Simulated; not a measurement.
# P3Y3, r2SCAN: a self-consistent calculation at fixed positions

Program: an electronic-structure code (development build), plane waves with its own PAW datasets. The cell is a slab in vacuum. It was generated, and needn't be a real material.

## Input

Lengths are in Å, energies in eV and positions fractional. Keys for the starting density, mixing and convergence are left out.

```yaml
crystal:
  lattice:
    - [4.00443, 0.0, 0.0]
    - [-1.993531, 3.448294, 0.0]
    - [0.0, 0.0, 25.01642137]
  atoms:
    - { symbol: P, position: [0.770788, 0.267529, 0.4032871] }
    - { symbol: P, position: [0.469575, 0.563141, 0.53047836] }
    - { symbol: P, position: [0.047962, 0.889232, 0.66022318] }
    - { symbol: "Y", position: [0.361691, 0.58781, 0.33977682] }
    - { symbol: "Y", position: [0.102896, 0.910613, 0.46830272] }
    - { symbol: "Y", position: [0.739001, 0.244213, 0.59584617] }
kpoints:
  mp_grid: { grid: [5, 5, 1], shift: [0.5, 0.0, 0.0] }
magnetization:
  spin_polarized: false
scf:
  occupations: { method: fermi_dirac, width: 0.0142 }
  lower_state_search: "off"
hamiltonian:
  pseudopotentials: { kind: paw }
  xc: r2scan
efield:
  axis: 3
  dipole_correction: true
  amplitude: 0.276
basis:
  ecutwfc: 500
```

## Result

- Free energy: -13862.2747 eV per cell, -2310.3791 eV per atom (its zero depends on the PAW datasets)
- Energy extrapolated to zero smearing: -13862.2713 eV per cell
- Valence electrons: 48
- k-points at the start of the run: 13
- Spin: not polarised

Electrons near each atom are the smooth valence density's integral over a sphere (radii in Å: P 1.39, Y 1.40). The spheres may overlap, only waves up to 11 Å⁻¹ are summed, and the values aren't ionic charges.

| Atom | Electrons |
|---|---|
| P 1 | 4.71 |
| P 2 | 4.71 |
| P 3 | 4.17 |
| Y 4 | 8.78 |
| Y 5 | 8.91 |
| Y 6 | 8.91 |

Long-wave Fourier components of the smooth valence density, as the integral over the cell of the density times exp(-iG·r), in electrons:

| h k l | d, Å | Re | Im |
|---|---|---|---|
| 0 0 1 | 25.016 | -36.9 | -2.88 |
| 0 0 2 | 12.508 | 12.9 | 2.11 |
| 0 0 3 | 8.339 | 5.54 | 1.39 |
| 0 0 4 | 6.254 | -8.69 | -3.46 |
| 0 0 5 | 5.003 | 1.62 | 1.20 |
| 0 0 6 | 4.169 | 4.56 | 4.43 |
| 0 0 7 | 3.574 | -4.06 | -9.56 |
| 1 0 0 | 3.467 | 0.75 | -0.84 |
| 1 -1 0 | 3.459 | -2.14 | -0.56 |
| 0 1 0 | 3.448 | -0.46 | 0.28 |
| 1 0 1 | 3.434 | -7.35 | 3.03 |
| 1 0 -1 | 3.434 | 4.46 | -3.27 |
| 1 -1 1 | 3.427 | 6.96 | 0.48 |
| 1 -1 -1 | 3.427 | -3.56 | 4.00 |

This state isn't known to be the ground state.
